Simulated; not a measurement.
# Al2W2O8, PBE: a self-consistent calculation at fixed positions

Program: an electronic-structure code (development build), plane waves with its own PAW datasets. The cell is strained, with displaced atoms. It was generated, and needn't be a real material.

## Input

Lengths are in Å, energies in eV and positions fractional. Keys for the starting density, mixing and convergence are left out.

```yaml
crystal:
  lattice:
    - [4.550707, 2.728435, -0.081289]
    - [4.56729, -2.754796, -0.095637]
    - [0.270949, -0.011939, -4.724662]
  atoms:
    - { symbol: Al, position: [0.300458, 0.250456, 0.492653] }
    - { symbol: Al, position: [0.746877, 0.747288, 0.464751] }
    - { symbol: W, position: [0.784362, 0.239489, 0.005913] }
    - { symbol: W, position: [0.266632, 0.74892, 0.982808] }
    - { symbol: O, position: [0.398633, 0.918224, 0.697698] }
    - { symbol: O, position: [0.091511, 0.61789, 0.271984] }
    - { symbol: O, position: [0.59472, 0.097651, 0.298332] }
    - { symbol: O, position: [0.92199, 0.386296, 0.705729] }
    - { symbol: O, position: [0.124166, 0.116656, 0.229733] }
    - { symbol: O, position: [0.894126, 0.867421, 0.767842] }
    - { symbol: O, position: [0.388621, 0.407506, 0.800717] }
    - { symbol: O, position: [0.581034, 0.603937, 0.233618] }
kpoints:
  mp_grid: { grid: [4, 4, 4], shift: [0.0, 0.0, 0.0] }
magnetization:
  spin_polarized: false
scf:
  occupations: { method: fermi_dirac }
  lower_state_search: "off"
hamiltonian:
  pseudopotentials: { kind: paw }
  xc: pbe
basis:
  ecutwfc: 420
```

## Result

- Free energy: -26391.5997 eV per cell, -2199.3000 eV per atom (its zero depends on the PAW datasets)
- Energy extrapolated to zero smearing: -26391.5872 eV per cell
- Valence electrons: 82
- k-points at the start of the run: 36
- Spin: not polarised

Electrons near each atom are the smooth valence density's integral over a sphere (radii in Å: Al 1.40, W 1.40, O 0.95). The spheres may overlap, only waves up to 11 Å⁻¹ are summed, and the values aren't ionic charges.

| Atom | Electrons |
|---|---|
| Al 1 | 4.38 |
| Al 2 | 4.01 |
| W 3 | 13.11 |
| W 4 | 13.58 |
| O 5 | 5.92 |
| O 6 | 5.89 |
| O 7 | 6.00 |
| O 8 | 5.82 |
| O 9 | 5.77 |
| O 10 | 5.71 |
| O 11 | 5.85 |
| O 12 | 5.86 |

Long-wave Fourier components of the smooth valence density, as its integral over the cell times exp(-iG·r), in electrons:

| h k l | d, Å | Re | Im |
|---|---|---|---|
| 0 0 1 | 4.718 | 15.6 | -0.09 |
| 0 1 0 | 4.707 | 0.62 | 0.39 |
| 1 0 0 | 4.684 | 0.48 | -2.01 |
| 1 1 0 | 4.546 | 14.3 | -1.53 |
| 0 1 1 | 3.408 | -2.44 | -0.18 |
| 1 1 1 | 3.407 | 19.0 | -1.03 |
| 1 0 1 | 3.385 | 1.94 | 0.03 |
| 1 0 -1 | 3.267 | 0.45 | -2.21 |
| 0 1 -1 | 3.262 | -0.40 | 0.06 |
| 1 1 -1 | 3.155 | 19.1 | -0.13 |
| 1 -1 0 | 2.742 | -12.0 | 2.22 |
| 1 2 0 | 2.659 | -5.03 | -0.06 |
| 2 1 0 | 2.646 | -1.76 | 0.13 |
| 1 2 1 | 2.389 | 1.18 | -1.40 |

This state isn't known to be the ground state.
